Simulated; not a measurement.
# Pb4GaCu, PBE: a self-consistent calculation at fixed positions

Program: an electronic-structure code (development build), plane waves with its own PAW datasets. The cell is a known structure type with other elements put in, then strained and with its atoms displaced. It was generated, and needn't be a real material.

## Input

Lengths are in Å, energies in eV and positions fractional. Keys for the starting density, mixing and convergence are left out.

```yaml
crystal:
  lattice:
    - [0.150275, 5.47192, -0.041601]
    - [5.45543, 0.150275, -0.019649]
    - [2.821301, 2.850156, -5.102661]
  atoms:
    - { symbol: Pb, position: [0.624853, 0.611505, 0.263688] }
    - { symbol: Pb, position: [0.370909, 0.916395, 0.742035] }
    - { symbol: Pb, position: [0.128531, 0.150222, 0.22458] }
    - { symbol: Pb, position: [0.851254, 0.363716, 0.74221] }
    - { symbol: Ga, position: [0.730414, 0.237883, 0.522281] }
    - { symbol: Cu, position: [0.466457, 0.48868, 0.004071] }
kpoints:
  mp_grid: { grid: [4, 4, 4], shift: [0.0, 0.5, 0.5] }
magnetization:
  spin_polarized: false
scf:
  occupations: { method: fermi_dirac }
  lower_state_search: "off"
hamiltonian:
  pseudopotentials: { kind: paw }
  xc: pbe
basis:
  ecutwfc: 420
```

## Result

- Free energy: -58023.6953 eV per cell, -9670.6159 eV per atom (its zero depends on the PAW datasets)
- Energy extrapolated to zero smearing: -58023.6440 eV per cell
- Valence electrons: 88
- k-points at the start of the run: 32
- Spin: not polarised

Electrons near each atom are the smooth valence density's integral over a sphere (radii in Å: Pb 1.40, Ga 1.40, Cu 1.40). The spheres may overlap, only waves up to 11 Å⁻¹ are summed, and the values aren't ionic charges.

| Atom | Electrons |
|---|---|
| Pb 1 | 12.23 |
| Pb 2 | 12.37 |
| Pb 3 | 12.38 |
| Pb 4 | 12.33 |
| Ga 5 | 13.60 |
| Cu 6 | 19.42 |

Long-wave Fourier components of the smooth valence density, as its integral over the cell times exp(-iG·r), in electrons:

| h k l | d, Å | Re | Im |
|---|---|---|---|
| 0 0 1 | 5.072 | 5.74 | 1.29 |
| 1 0 1 | 4.842 | -16.0 | -16.9 |
| 0 1 1 | 4.814 | -13.7 | 12.6 |
| 0 1 0 | 4.787 | -15.7 | -16.7 |
| 1 0 0 | 4.781 | -19.1 | 8.08 |
| 1 1 1 | 3.969 | 4.75 | 4.47 |
| 1 -1 0 | 3.757 | 5.85 | -1.08 |
| 1 1 2 | 3.150 | 22.0 | 33.4 |
| 1 1 0 | 3.102 | 22.5 | -24.3 |
| 1 -1 1 | 3.027 | 28.0 | -28.3 |
| 1 -1 -1 | 3.011 | 21.6 | 33.8 |
| 1 0 2 | 2.895 | -14.3 | 3.61 |
| 0 1 2 | 2.881 | -19.0 | -8.76 |
| 0 1 -1 | 2.865 | -15.8 | 3.36 |

This state isn't known to be the ground state.
